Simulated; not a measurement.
# Mn2O6La2, PBE: a self-consistent calculation at fixed positions

Program: an electronic-structure code (development build), plane waves with its own PAW datasets. The cell is a known structure type with other elements put in, at an estimated volume. It was generated, and needn't be a real material.

## Input

Lengths are in Å, energies in eV and positions fractional. Keys for the starting density, mixing and convergence are left out.

```yaml
crystal:
  lattice:
    - [4.07174932, 0.0, 0.0]
    - [0.0, 4.07174932, 0.0]
    - [0.0, 0.0, 8.14349864]
  atoms:
    - { symbol: Mn, position: [0.0, 0.0, 0.0], spin: 4.0 }
    - { symbol: Mn, position: [0.0, 0.0, 0.5], spin: 4.0 }
    - { symbol: O, position: [0.5, 0.0, 0.0] }
    - { symbol: O, position: [0.5, 0.0, 0.5] }
    - { symbol: O, position: [0.0, 0.5, 0.0] }
    - { symbol: O, position: [0.0, 0.5, 0.5] }
    - { symbol: O, position: [0.0, 0.0, 0.25] }
    - { symbol: O, position: [0.0, 0.0, 0.75] }
    - { symbol: La, position: [0.5, 0.5, 0.25] }
    - { symbol: La, position: [0.5, 0.5, 0.75] }
kpoints:
  mp_grid: { grid: [5, 5, 3], shift: [0.5, 0.5, 0.0] }
magnetization:
  spin_polarized: true
scf:
  occupations: { method: fermi_dirac }
hamiltonian:
  pseudopotentials: { kind: paw }
  xc: pbe
basis:
  ecutwfc: 420
```

## Result

- Free energy: -23712.5740 eV per cell, -2371.2574 eV per atom (its zero depends on the PAW datasets)
- Energy extrapolated to zero smearing: -23712.5545 eV per cell
- Valence electrons: 88
- k-points at the start of the run: 12
- Spin: collinear
- Total spin moment of the cell: about 8.0 μB

Electrons near each atom are the smooth valence density's integral over a sphere (radii in Å: Mn 1.40, O 0.95, La 1.40). The spheres may overlap, only waves up to 11 Å⁻¹ are summed, and the values aren't ionic charges. The spin moments are the program's own, from other spheres that don't overlap.

| Atom | Electrons | Spin moment, μB |
|---|---|---|
| Mn 1 | 14.80 | 3.34 |
| Mn 2 | 14.80 | 3.34 |
| O 3 | 5.63 | 0.04 |
| O 4 | 5.63 | 0.04 |
| O 5 | 5.63 | 0.04 |
| O 6 | 5.63 | 0.04 |
| O 7 | 5.63 | 0.05 |
| O 8 | 5.63 | 0.05 |
| La 9 | 7.99 | 0.02 |
| La 10 | 7.99 | 0.02 |

Long-wave Fourier components of the smooth valence density, as its integral over the cell times exp(-iG·r), in electrons:

| h k l | d, Å | Re | Im |
|---|---|---|---|
| 0 0 2 | 4.072 | 22.3 | 0.00 |
| 0 1 0 | 4.072 | 22.3 | 0.00 |
| 1 0 0 | 4.072 | 22.3 | 0.00 |
| 0 1 2 | 2.879 | 18.6 | 0.00 |
| 0 1 -2 | 2.879 | 18.6 | 0.00 |
| 1 0 2 | 2.879 | 18.6 | 0.00 |
| 1 0 -2 | 2.879 | 18.6 | 0.00 |
| 1 1 0 | 2.879 | 18.6 | 0.00 |
| 1 -1 0 | 2.879 | 18.6 | 0.00 |
| 1 1 2 | 2.351 | -9.50 | 0.00 |
| 1 1 -2 | 2.351 | -9.50 | 0.00 |
| 1 -1 2 | 2.351 | -9.50 | 0.00 |
| 1 -1 -2 | 2.351 | -9.50 | 0.00 |
| 0 0 4 | 2.036 | 36.7 | 0.00 |

This state isn't known to be the ground state.
